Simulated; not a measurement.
# NiSrO3, r2SCAN0: a self-consistent calculation at fixed positions

Program: an electronic-structure code (development build), plane waves with its own PAW datasets. The cell is a known structure type with other elements put in, at an estimated volume. It was generated, and needn't be a real material.

## Input

Lengths are in Å, energies in eV and positions fractional. Keys for the starting density, mixing and convergence are left out.

```yaml
crystal:
  lattice:
    - [4.079136, 0.0, 0.0]
    - [0.0, 4.079136, 0.0]
    - [0.0, 0.0, 4.079136]
  atoms:
    - { symbol: Ni, position: [0.0, 0.0, 0.0], spin: 2.0 }
    - { symbol: Sr, position: [0.5, 0.5, 0.5] }
    - { symbol: O, position: [0.5, 0.0, 0.0] }
    - { symbol: O, position: [0.0, 0.5, 0.0] }
    - { symbol: O, position: [0.0, 0.0, 0.5] }
kpoints:
  mp_grid: { grid: [5, 5, 5], shift: [0, 0, 0] }
magnetization:
  spin_polarized: true
scf:
  occupations: { method: fermi_dirac }
hamiltonian:
  pseudopotentials: { kind: paw }
  xc: r2scan0
basis:
  ecutwfc: 500
```

## Result

- Free energy: -11101.7878 eV per cell, -2220.3576 eV per atom (its zero depends on the PAW datasets)
- Energy extrapolated to zero smearing: -11101.7855 eV per cell
- Valence electrons: 46
- k-points at the start of the run: 10
- Spin: collinear
- Total spin moment of the cell: about 0.0 μB

Electrons near each atom are the smooth valence density's integral over a sphere (radii in Å: Ni 1.38, Sr 1.40, O 0.95). The spheres may overlap, only waves up to 11 Å⁻¹ are summed, and the values aren't ionic charges. The spin moments are the program's own, from other spheres that don't overlap.

| Atom | Electrons | Spin moment, μB |
|---|---|---|
| Ni 1 | 17.61 | 1.54 |
| Sr 2 | 7.94 | 0.01 |
| O 3 | 5.57 | -0.46 |
| O 4 | 5.60 | -0.37 |
| O 5 | 5.50 | -0.71 |

Long-wave Fourier components of the smooth valence density, as its integral over the cell times exp(-iG·r), in electrons:

| h k l | d, Å | Re | Im |
|---|---|---|---|
| 0 0 1 | 4.079 | 14.2 | 0.00 |
| 0 1 0 | 4.079 | 13.9 | 0.00 |
| 1 0 0 | 4.079 | 13.9 | 0.00 |
| 0 1 1 | 2.884 | 13.1 | 0.00 |
| 0 1 -1 | 2.884 | 13.1 | 0.00 |
| 1 0 1 | 2.884 | 13.3 | 0.00 |
| 1 0 -1 | 2.884 | 13.3 | 0.00 |
| 1 1 0 | 2.884 | 13.2 | 0.00 |
| 1 -1 0 | 2.884 | 12.9 | 0.00 |
| 1 1 1 | 2.355 | -2.45 | 0.00 |
| 1 1 -1 | 2.355 | -2.45 | 0.00 |
| 1 -1 1 | 2.355 | -2.45 | 0.00 |
| 1 -1 -1 | 2.355 | -2.45 | 0.00 |
| 0 0 2 | 2.040 | 22.0 | 0.00 |

This state isn't known to be the ground state.
